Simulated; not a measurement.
# Bi2Sb2, r2SCAN with spin-orbit coupling: a self-consistent calculation at fixed positions

Program: an electronic-structure code (development build), plane waves with its own PAW datasets. The cell is a known structure type with other elements put in, then strained and with its atoms displaced. It was generated, and needn't be a real material.

## Input

Lengths are in Å, energies in eV and positions fractional. Keys for the starting density, mixing and convergence are left out.

```yaml
crystal:
  lattice:
    - [4.195462, -0.015174, -0.064347]
    - [-2.110872, 3.584123, 0.035383]
    - [-0.103825, 0.005981, 6.977142]
  atoms:
    - { symbol: Bi, position: [0.290523, 0.586205, 0.28955] }
    - { symbol: Bi, position: [0.590069, 0.295199, 0.737723] }
    - { symbol: Sb, position: [0.047906, 0.025426, 0.006137] }
    - { symbol: Sb, position: [0.052204, 0.945724, 0.523341] }
kpoints:
  mp_grid: { grid: [5, 5, 3], shift: [0.0, 0.0, 0.0] }
magnetization:
  noncollinear: true
  spin_orbit: true
scf:
  occupations: { method: fermi_dirac }
hamiltonian:
  pseudopotentials: { kind: paw_fr }
  xc: r2scan
basis:
  ecutwfc: 500
```

## Result

- Free energy: -37727.4405 eV per cell, -9431.8601 eV per atom (its zero depends on the PAW datasets)
- Energy extrapolated to zero smearing: -37727.4086 eV per cell
- Valence electrons: 60
- k-points at the start of the run: 38
- Spin: spinor wavefunctions, with every site's spin moment under 0.01 μB

Electrons near each atom are the smooth valence density's integral over a sphere (radii in Å: Bi 1.40, Sb 1.40). The spheres may overlap, only waves up to 11 Å⁻¹ are summed, and the values aren't ionic charges.

| Atom | Electrons |
|---|---|
| Bi 1 | 13.05 |
| Bi 2 | 13.22 |
| Sb 3 | 13.19 |
| Sb 4 | 13.49 |

Long-wave Fourier components of the smooth valence density, as its integral over the cell times exp(-iG·r), in electrons:

| h k l | d, Å | Re | Im |
|---|---|---|---|
| 0 0 1 | 6.975 | -4.04 | 1.78 |
| 1 -1 0 | 3.629 | 12.8 | -7.74 |
| 1 0 0 | 3.607 | 9.04 | -10.3 |
| 0 1 0 | 3.576 | 8.91 | -2.35 |
| 0 0 2 | 3.487 | 2.38 | -0.68 |
| 1 -1 -1 | 3.256 | -14.3 | 2.40 |
| 1 0 -1 | 3.237 | 13.5 | 6.05 |
| 1 -1 1 | 3.185 | 19.4 | 3.72 |
| 0 1 1 | 3.184 | 14.2 | 0.56 |
| 0 1 -1 | 3.180 | -9.35 | -10.6 |
| 1 0 1 | 3.171 | -10.8 | -2.18 |
| 1 -1 -2 | 2.549 | 22.1 | -2.06 |
| 1 0 -2 | 2.539 | 18.4 | 0.04 |
| 0 1 2 | 2.499 | 18.8 | -0.58 |

This state isn't known to be the ground state.
